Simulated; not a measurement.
# Pb2O2Br, a composed functional: a self-consistent calculation at fixed positions

Program: an electronic-structure code (development build), plane waves with its own PAW datasets. The cell is a known structure type with other elements put in, then strained and with its atoms displaced. It was generated, and needn't be a real material.

## Input

Lengths are in Å, energies in eV and positions fractional. Keys for the starting density, mixing and convergence are left out.

```yaml
crystal:
  lattice:
    - [-0.089414, 3.902737, -0.103349]
    - [4.009713, -0.089414, -0.044591]
    - [2.034278, 2.07847, -6.239182]
  atoms:
    - { symbol: Pb, position: [0.153147, 0.147828, 0.679775] }
    - { symbol: Pb, position: [0.887083, 0.836288, 0.308074] }
    - { symbol: O, position: [0.786777, 0.246433, 0.466704] }
    - { symbol: O, position: [0.25498, 0.72067, 0.467038] }
    - { symbol: Br, position: [0.458877, 0.48602, 0.041884] }
kpoints:
  mp_grid: { grid: [5, 5, 3], shift: [0.5, 0.0, 0.0] }
magnetization:
  spin_polarized: false
scf:
  occupations: { method: fermi_dirac }
  lower_state_search: "off"
hamiltonian:
  pseudopotentials: { kind: paw }
  xc: { exchange: { rpbe: 0.8, b88: 0.2 }, correlation: pbe }
basis:
  ecutwfc: 420
```

## Result

- Free energy: -27782.2671 eV per cell, -5556.4534 eV per atom (its zero depends on the PAW datasets)
- Energy extrapolated to zero smearing: -27782.2335 eV per cell
- Valence electrons: 47
- k-points at the start of the run: 38
- Spin: not polarised

Electrons near each atom are the smooth valence density's integral over a sphere (radii in Å: Pb 1.40, O 0.95, Br 1.40). The spheres may overlap, only waves up to 11 Å⁻¹ are summed, and the values aren't ionic charges.

| Atom | Electrons |
|---|---|
| Pb 1 | 11.94 |
| Pb 2 | 12.11 |
| O 3 | 5.66 |
| O 4 | 5.69 |
| Br 5 | 6.08 |

Long-wave Fourier components of the smooth valence density, as its integral over the cell times exp(-iG·r), in electrons:

| h k l | d, Å | Re | Im |
|---|---|---|---|
| 0 0 1 | 6.157 | -14.6 | -4.19 |
| 0 1 1 | 3.837 | 6.70 | 1.92 |
| 0 1 0 | 3.781 | 5.36 | 0.04 |
| 1 0 1 | 3.774 | 2.64 | -0.67 |
| 1 0 0 | 3.656 | 9.06 | -2.65 |
| 0 0 2 | 3.079 | 0.30 | 1.41 |
| 1 0 2 | 2.907 | -16.2 | 1.64 |
| 0 1 2 | 2.903 | -17.2 | -1.01 |
| 1 -1 0 | 2.859 | 7.90 | 0.02 |
| 0 1 -1 | 2.832 | -15.5 | -1.14 |
| 1 0 -1 | 2.751 | -15.6 | 1.17 |
| 1 1 1 | 2.730 | 7.52 | -1.78 |
| 1 -1 1 | 2.616 | 3.81 | 0.49 |
| 1 -1 -1 | 2.571 | 6.00 | -1.92 |

This state isn't known to be the ground state.
